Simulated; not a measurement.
# Mn3NiN, a composed functional: a self-consistent calculation at fixed positions

Program: an electronic-structure code (development build), plane waves with its own PAW datasets. The cell is a crystal's, with a point defect. It was generated, and needn't be a real material.

## Input

Lengths are in Å, energies in eV and positions fractional. Keys for the starting density, mixing and convergence are left out.

```yaml
crystal:
  lattice:
    - [3.921018, 0.02404, 0.085511]
    - [0.02404, 3.873704, 0.028495]
    - [0.085511, 0.028495, 3.924904]
  atoms:
    - { symbol: Mn, position: [0.979755, 0.99441, 0.97813] }
    - { symbol: Mn, position: [0.98308, 0.519252, 0.532782] }
    - { symbol: Mn, position: [0.499261, 0.008701, 0.491077] }
    - { symbol: Ni, position: [0.48906, 0.50022, 0.013311] }
    - { symbol: "N", position: [0.509586, 0.523286, 0.493694] }
kpoints:
  mp_grid: { grid: [5, 5, 5], shift: [0.0, 0.5, 0.5] }
magnetization:
  spin_polarized: false
scf:
  occupations: { method: fermi_dirac }
  lower_state_search: "off"
hamiltonian:
  pseudopotentials: { kind: paw }
  xc: { exchange: { b88: 0.81, pbe: 0.19 }, correlation: lyp }
basis:
  ecutwfc: 420
```

## Result

- Free energy: -17945.1655 eV per cell, -3589.0331 eV per atom (its zero depends on the PAW datasets)
- Energy extrapolated to zero smearing: -17944.9773 eV per cell
- Valence electrons: 68
- k-points at the start of the run: 63
- Spin: not polarised

Electrons near each atom are the smooth valence density's integral over a sphere (radii in Å: Mn 1.40, Ni 1.38, N 1.02). The spheres may overlap, only waves up to 11 Å⁻¹ are summed, and the values aren't ionic charges.

| Atom | Electrons |
|---|---|
| Mn 1 | 14.33 |
| Mn 2 | 14.93 |
| Mn 3 | 14.97 |
| Ni 4 | 17.96 |
| N 5 | 5.13 |

Long-wave Fourier components of the smooth valence density, as the integral over the cell of the density times exp(-iG·r), in electrons:

| h k l | d, Å | Re | Im |
|---|---|---|---|
| 0 0 1 | 3.922 | -0.61 | 2.02 |
| 1 0 0 | 3.918 | -7.17 | 1.95 |
| 0 1 0 | 3.873 | -6.92 | 1.80 |
| 1 0 1 | 2.834 | -0.39 | 4.40 |
| 0 1 1 | 2.776 | -0.78 | -0.72 |
| 1 1 0 | 2.771 | 6.06 | 2.48 |
| 1 -1 0 | 2.738 | 6.42 | -0.73 |
| 0 1 -1 | 2.736 | -0.21 | -0.74 |
| 1 0 -1 | 2.713 | 0.42 | -5.94 |
| 1 1 1 | 2.308 | 34.2 | 0.96 |
| 1 -1 1 | 2.267 | 34.0 | 2.59 |
| 1 -1 -1 | 2.224 | 32.8 | 4.77 |
| 1 1 -1 | 2.221 | 33.4 | 3.26 |
| 0 0 2 | 1.961 | 33.3 | -1.69 |

This state isn't known to be the ground state. Spin polarisation was switched off, and a magnetic state may lie much lower.
